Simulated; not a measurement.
# Ni2S2Bi, a composed functional: a self-consistent calculation at fixed positions

Program: an electronic-structure code (development build), plane waves with its own PAW datasets. The cell is a known structure type with other elements put in, at an estimated volume. It was generated, and needn't be a real material.

## Input

Lengths are in Å, energies in eV and positions fractional. Keys for the starting density, mixing and convergence are left out.

```yaml
crystal:
  lattice:
    - [0.0, 3.89638, 0.0]
    - [3.89638, 0.0, 0.0]
    - [1.94819, 1.94819, -6.560756]
  atoms:
    - { symbol: Ni, position: [0.75, 0.25, 0.5] }
    - { symbol: Ni, position: [0.25, 0.75, 0.5] }
    - { symbol: S, position: [0.36, 0.36, 0.28] }
    - { symbol: S, position: [0.64, 0.64, 0.72] }
    - { symbol: Bi, position: [0.0, 0.0, 0.0] }
kpoints:
  mp_grid: { grid: [3, 3, 2], shift: [0, 0, 0] }
magnetization:
  spin_polarized: false
scf:
  occupations: { method: fermi_dirac }
hamiltonian:
  pseudopotentials: { kind: paw }
  xc: { preset: r2scan0, exx: 0.252 }
basis:
  ecutwfc: 500
```

## Result

The hybrid ran on the mesh above. Its free energy and density were then corrected to a 5×5×3 mesh, by adding the change that an r2SCAN run showed between the two meshes.

- Free energy: -25902.6859 eV per cell, -5180.5372 eV per atom (its zero depends on the PAW datasets)
- Valence electrons: 63
- k-points at the start of the run: 8
- Spin: not polarised

Electrons near each atom are the smooth valence density's integral over a sphere (radii in Å: Ni 1.38, S 1.32, Bi 1.40). The spheres may overlap, only waves up to 11 Å⁻¹ are summed, and the values aren't ionic charges.

| Atom | Electrons |
|---|---|
| Ni 1 | 17.54 |
| Ni 2 | 17.54 |
| S 3 | 5.27 |
| S 4 | 5.27 |
| Bi 5 | 12.50 |

Long-wave Fourier components of the smooth valence density, as its integral over the cell times exp(-iG·r), in electrons:

| h k l | d, Å | Re | Im |
|---|---|---|---|
| 0 0 1 | 6.561 | -22.9 | 0.00 |
| 0 1 0 | 3.735 | 4.97 | 0.00 |
| 0 1 1 | 3.735 | 4.98 | 0.00 |
| 1 0 0 | 3.735 | 4.97 | 0.00 |
| 1 0 1 | 3.735 | 4.98 | 0.00 |
| 0 0 2 | 3.280 | 31.5 | 0.00 |
| 0 1 2 | 2.909 | 11.8 | 0.00 |
| 0 1 -1 | 2.909 | 11.8 | 0.00 |
| 1 0 2 | 2.909 | 11.8 | 0.00 |
| 1 0 -1 | 2.909 | 11.8 | 0.00 |
| 1 1 1 | 2.755 | -14.7 | 0.00 |
| 1 -1 0 | 2.755 | -14.8 | 0.00 |
| 1 1 0 | 2.540 | 30.8 | 0.00 |
| 1 1 2 | 2.540 | 30.8 | 0.00 |

This state isn't known to be the ground state.
